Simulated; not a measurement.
# Cl2O5Sr3Co2F, PBE: a self-consistent calculation at fixed positions

Program: an electronic-structure code (development build), plane waves with its own PAW datasets. The cell is a crystal's, with a point defect. It was generated, and needn't be a real material.

## Input

Lengths are in Å, energies in eV and positions fractional. Keys for the starting density, mixing and convergence are left out.

```yaml
crystal:
  lattice:
    - [-0.040043, 3.888771, 0.026268]
    - [4.155012, -0.040043, -0.1174]
    - [2.417553, 1.843799, -12.706273]
  atoms:
    - { symbol: Cl, position: [0.310779, 0.288952, 0.404423] }
    - { symbol: Cl, position: [0.705107, 0.652929, 0.593686] }
    - { symbol: O, position: [0.518949, 0.533547, 0.002732] }
    - { symbol: Sr, position: [0.977716, 0.017624, 0.012429] }
    - { symbol: Sr, position: [0.159683, 0.138124, 0.691823] }
    - { symbol: Sr, position: [0.850506, 0.869718, 0.307559] }
    - { symbol: Co, position: [0.405122, 0.434386, 0.165447] }
    - { symbol: Co, position: [0.573731, 0.540997, 0.843705] }
    - { symbol: O, position: [0.08528, 0.56014, 0.828371] }
    - { symbol: O, position: [0.625317, 0.061254, 0.82208] }
    - { symbol: O, position: [0.87211, 0.382214, 0.162867] }
    - { symbol: O, position: [0.433818, 0.924386, 0.196721] }
    - { symbol: F, position: [0.867728, 0.192088, 0.487263] }
kpoints:
  mp_grid: { grid: [5, 5, 2], shift: [0.0, 0.0, 0.0] }
magnetization:
  spin_polarized: false
scf:
  occupations: { method: fermi_dirac }
  lower_state_search: "off"
hamiltonian:
  pseudopotentials: { kind: paw }
  xc: pbe
basis:
  ecutwfc: 420
```

## Result

- Free energy: -26694.4518 eV per cell, -2053.4194 eV per atom (its zero depends on the PAW datasets)
- Energy extrapolated to zero smearing: -26694.2096 eV per cell
- Valence electrons: 115
- k-points at the start of the run: 26
- Spin: not polarised

Electrons near each atom are the smooth valence density's integral over a sphere (radii in Å: Cl 1.28, O 0.95, Sr 1.40, Co 1.39, F 0.96). The spheres may overlap, only waves up to 11 Å⁻¹ are summed, and the values aren't ionic charges.

| Atom | Electrons |
|---|---|
| Cl 1 | 6.27 |
| Cl 2 | 6.24 |
| O 3 | 5.53 |
| Sr 4 | 7.94 |
| Sr 5 | 8.03 |
| Sr 6 | 8.12 |
| Co 7 | 16.81 |
| Co 8 | 16.70 |
| O 9 | 5.58 |
| O 10 | 5.56 |
| O 11 | 5.62 |
| O 12 | 5.60 |
| F 13 | 6.65 |

Long-wave Fourier components of the smooth valence density, as its integral over the cell times exp(-iG·r), in electrons:

| h k l | d, Å | Re | Im |
|---|---|---|---|
| 0 0 1 | 12.645 | 18.6 | -2.05 |
| 0 0 2 | 6.322 | -14.7 | 0.95 |
| 0 0 3 | 4.215 | -29.3 | 0.32 |
| 0 1 1 | 4.132 | -20.6 | 1.91 |
| 0 1 0 | 4.058 | -18.1 | -9.36 |
| 1 0 0 | 3.850 | -15.6 | 6.97 |
| 1 0 1 | 3.836 | -21.8 | -1.21 |
| 0 1 2 | 3.809 | -2.48 | -3.62 |
| 0 1 -1 | 3.642 | -10.1 | 7.37 |
| 1 0 -1 | 3.547 | -7.84 | -2.92 |
| 1 0 2 | 3.514 | 0.56 | 5.42 |
| 0 1 3 | 3.301 | 13.6 | 5.70 |
| 0 0 4 | 3.161 | -9.87 | 1.06 |
| 0 1 -2 | 3.123 | 11.3 | -3.67 |

This state isn't known to be the ground state.
